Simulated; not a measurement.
# Mo2I2, r2SCAN: a self-consistent calculation at fixed positions

Program: an electronic-structure code (development build), plane waves with its own PAW datasets. The cell is a known structure type with other elements put in, at an estimated volume. It was generated, and needn't be a real material.

## Input

Lengths are in Å, energies in eV and positions fractional. Keys for the starting density, mixing and convergence are left out.

```yaml
crystal:
  lattice:
    - [4.671931, 0.0, 0.0]
    - [-2.335965, 4.046011, 0.0]
    - [0.0, 0.0, 6.649352]
  atoms:
    - { symbol: Mo, position: [0.0, 0.0, 0.0] }
    - { symbol: Mo, position: [0.0, 0.0, 0.5] }
    - { symbol: I, position: [0.33333, 0.66667, 0.25] }
    - { symbol: I, position: [0.66666, 0.33333, 0.75] }
kpoints:
  mp_grid: { grid: [5, 5, 3], shift: [0.0, 0.0, 0.0] }
magnetization:
  spin_polarized: false
scf:
  occupations: { method: fermi_dirac, width: 0.1434 }
  lower_state_search: "off"
hamiltonian:
  pseudopotentials: { kind: paw }
  xc: r2scan
basis:
  ecutwfc: 500
```

## Result

- Free energy: -24984.3334 eV per cell, -6246.0833 eV per atom (its zero depends on the PAW datasets)
- Energy extrapolated to zero smearing: -24984.0769 eV per cell
- Valence electrons: 62
- k-points at the start of the run: 10
- Spin: not polarised

Electrons near each atom are the smooth valence density's integral over a sphere (radii in Å: Mo 1.40, I 1.40). The spheres may overlap, only waves up to 11 Å⁻¹ are summed, and the values aren't ionic charges.

| Atom | Electrons |
|---|---|
| Mo 1 | 12.20 |
| Mo 2 | 12.20 |
| I 3 | 15.01 |
| I 4 | 15.01 |

Long-wave Fourier components of the smooth valence density, as its integral over the cell times exp(-iG·r), in electrons:

| h k l | d, Å | Re | Im |
|---|---|---|---|
| 0 1 0 | 4.046 | 7.25 | 0.00 |
| 1 0 0 | 4.046 | 7.25 | 0.00 |
| 1 -1 0 | 4.046 | 7.25 | 0.00 |
| 0 1 1 | 3.456 | 19.4 | 0.00 |
| 0 1 -1 | 3.456 | -19.4 | 0.00 |
| 1 0 1 | 3.456 | -19.4 | 0.00 |
| 1 0 -1 | 3.456 | 19.4 | 0.00 |
| 1 -1 1 | 3.456 | 19.4 | 0.00 |
| 1 -1 -1 | 3.456 | -19.4 | 0.00 |
| 0 0 2 | 3.325 | -4.92 | 0.00 |
| 0 1 2 | 2.569 | 21.5 | 0.00 |
| 0 1 -2 | 2.569 | 21.5 | 0.00 |
| 1 0 2 | 2.569 | 21.5 | 0.00 |
| 1 0 -2 | 2.569 | 21.5 | 0.00 |

This state isn't known to be the ground state.
